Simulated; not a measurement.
# O10Sr2CsTa3, PBE: a self-consistent calculation at fixed positions

Program: an electronic-structure code (development build), plane waves with its own PAW datasets. The cell matches entry 1526809 of the Crystallography Open Database, at 1.000 times its volume per atom.

## Input

Lengths are in Å, energies in eV and positions fractional. Keys for the starting density, mixing and convergence are left out.

```yaml
crystal:
  lattice:
    - [3.899, 0.0, 0.0]
    - [0.0, 3.899, 0.0]
    - [0.0, 0.0, 15.5359]
  atoms:
    - { symbol: O, position: [0.0, 0.5, 0.257] }
    - { symbol: O, position: [0.5, 0.0, 0.257] }
    - { symbol: O, position: [0.0, 0.5, 0.743] }
    - { symbol: O, position: [0.5, 0.0, 0.743] }
    - { symbol: Sr, position: [0.5, 0.5, 0.1442] }
    - { symbol: Sr, position: [0.5, 0.5, 0.8558] }
    - { symbol: O, position: [0.0, 0.0, 0.396] }
    - { symbol: O, position: [0.0, 0.0, 0.604] }
    - { symbol: Cs, position: [0.5, 0.5, 0.5] }
    - { symbol: Ta, position: [0.0, 0.0, 0.2832] }
    - { symbol: Ta, position: [0.0, 0.0, 0.7168] }
    - { symbol: O, position: [0.0, 0.0, 0.128] }
    - { symbol: O, position: [0.0, 0.0, 0.872] }
    - { symbol: O, position: [0.0, 0.5, 0.0] }
    - { symbol: O, position: [0.5, 0.0, 0.0] }
    - { symbol: Ta, position: [0.0, 0.0, 0.0] }
kpoints:
  mp_grid: { grid: [5, 5, 2], shift: [0.5, 0.5, 0.0] }
magnetization:
  spin_polarized: false
scf:
  occupations: { method: fermi_dirac, width: 0.0741 }
  lower_state_search: "off"
hamiltonian:
  pseudopotentials: { kind: paw }
  xc: pbe
basis:
  ecutwfc: 420
```

## Result

- Free energy: -48252.1344 eV per cell, -3015.7584 eV per atom (its zero depends on the PAW datasets)
- Energy extrapolated to zero smearing: -48252.1344 eV per cell
- Valence electrons: 128
- k-points at the start of the run: 12
- Spin: not polarised

Electrons near each atom are the smooth valence density's integral over a sphere (radii in Å: O 0.95, Sr 1.40, Cs 1.40, Ta 1.40). The spheres may overlap, only waves up to 11 Å⁻¹ are summed, and the values aren't ionic charges.

| Atom | Electrons |
|---|---|
| O 1 | 5.81 |
| O 2 | 5.81 |
| O 3 | 5.81 |
| O 4 | 5.81 |
| Sr 5 | 8.06 |
| Sr 6 | 8.06 |
| O 7 | 5.77 |
| O 8 | 5.77 |
| Cs 9 | 6.70 |
| Ta 10 | 12.18 |
| Ta 11 | 12.18 |
| O 12 | 5.72 |
| O 13 | 5.72 |
| O 14 | 5.84 |
| O 15 | 5.84 |
| Ta 16 | 12.15 |

Long-wave Fourier components of the smooth valence density, as its integral over the cell times exp(-iG·r), in electrons:

| h k l | d, Å | Re | Im |
|---|---|---|---|
| 0 0 1 | 15.536 | 20.3 | 0.00 |
| 0 0 2 | 7.768 | -15.1 | 0.00 |
| 0 0 3 | 5.179 | 11.8 | 0.00 |
| 0 1 0 | 3.899 | 28.7 | 0.00 |
| 1 0 0 | 3.899 | 28.7 | 0.00 |
| 0 0 4 | 3.884 | 24.3 | 0.00 |
| 0 1 1 | 3.782 | 0.79 | 0.00 |
| 0 1 -1 | 3.782 | 0.79 | 0.00 |
| 1 0 1 | 3.782 | 0.79 | 0.00 |
| 1 0 -1 | 3.782 | 0.79 | 0.00 |
| 0 1 2 | 3.485 | -5.21 | 0.00 |
| 0 1 -2 | 3.485 | -5.21 | 0.00 |
| 1 0 2 | 3.485 | -5.21 | 0.00 |
| 1 0 -2 | 3.485 | -5.21 | 0.00 |

This state isn't known to be the ground state.
